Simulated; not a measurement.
# Sb2Te2Pt, PBE: a self-consistent calculation at fixed positions

Program: an electronic-structure code (development build), plane waves with its own PAW datasets. The cell is a crystal's, with a point defect. It was generated, and needn't be a real material.

## Input

Lengths are in Å, energies in eV and positions fractional. Keys for the starting density, mixing and convergence are left out.

```yaml
crystal:
  lattice:
    - [2.004709, 3.482892, 0.025777]
    - [-1.943057, 3.447297, -0.050207]
    - [0.16037, -2.343646, 9.57147]
  atoms:
    - { symbol: Sb, position: [0.441383, 0.422931, 0.220375] }
    - { symbol: Sb, position: [0.607249, 0.570905, 0.816365] }
    - { symbol: Te, position: [0.771352, 0.792743, 0.372721] }
    - { symbol: Pt, position: [0.197704, 0.22219, 0.649771] }
    - { symbol: Te, position: [0.002095, 0.009163, 0.994163] }
kpoints:
  mp_grid: { grid: [5, 5, 2], shift: [0.0, 0.0, 0.5] }
magnetization:
  spin_polarized: false
scf:
  occupations: { method: fermi_dirac, width: 0.0726 }
  lower_state_search: "off"
hamiltonian:
  pseudopotentials: { kind: paw }
  xc: pbe
basis:
  ecutwfc: 420
```

## Result

- Free energy: -39450.1042 eV per cell, -7890.0208 eV per atom (its zero depends on the PAW datasets)
- Energy extrapolated to zero smearing: -39450.0881 eV per cell
- Valence electrons: 80
- k-points at the start of the run: 25
- Spin: not polarised

Electrons near each atom are the smooth valence density's integral over a sphere (radii in Å: Sb 1.40, Te 1.40, Pt 1.40). The spheres may overlap, only waves up to 11 Å⁻¹ are summed, and the values aren't ionic charges.

| Atom | Electrons |
|---|---|
| Sb 1 | 13.24 |
| Sb 2 | 13.12 |
| Te 3 | 14.23 |
| Pt 4 | 16.81 |
| Te 5 | 14.22 |

Long-wave Fourier components of the smooth valence density, as its integral over the cell times exp(-iG·r), in electrons:

| h k l | d, Å | Re | Im |
|---|---|---|---|
| 0 0 1 | 9.558 | 2.77 | 2.68 |
| 0 0 2 | 4.779 | -11.2 | 3.93 |
| 1 0 0 | 3.443 | -1.01 | 1.22 |
| 1 1 -1 | 3.443 | 3.28 | 1.47 |
| 0 1 0 | 3.364 | -2.20 | -2.82 |
| 1 1 0 | 3.362 | 0.78 | -3.83 |
| 0 1 -1 | 3.338 | -6.36 | -0.27 |
| 1 0 -1 | 3.337 | -5.19 | -3.25 |
| 0 0 3 | 3.186 | 14.3 | 2.87 |
| 1 0 1 | 3.150 | 9.39 | 5.42 |
| 1 1 -2 | 3.129 | 5.07 | -1.95 |
| 0 1 1 | 3.031 | 9.60 | 0.72 |
| 0 1 -2 | 2.974 | 44.5 | 5.43 |
| 1 1 1 | 2.956 | 43.7 | -5.48 |

This state isn't known to be the ground state.
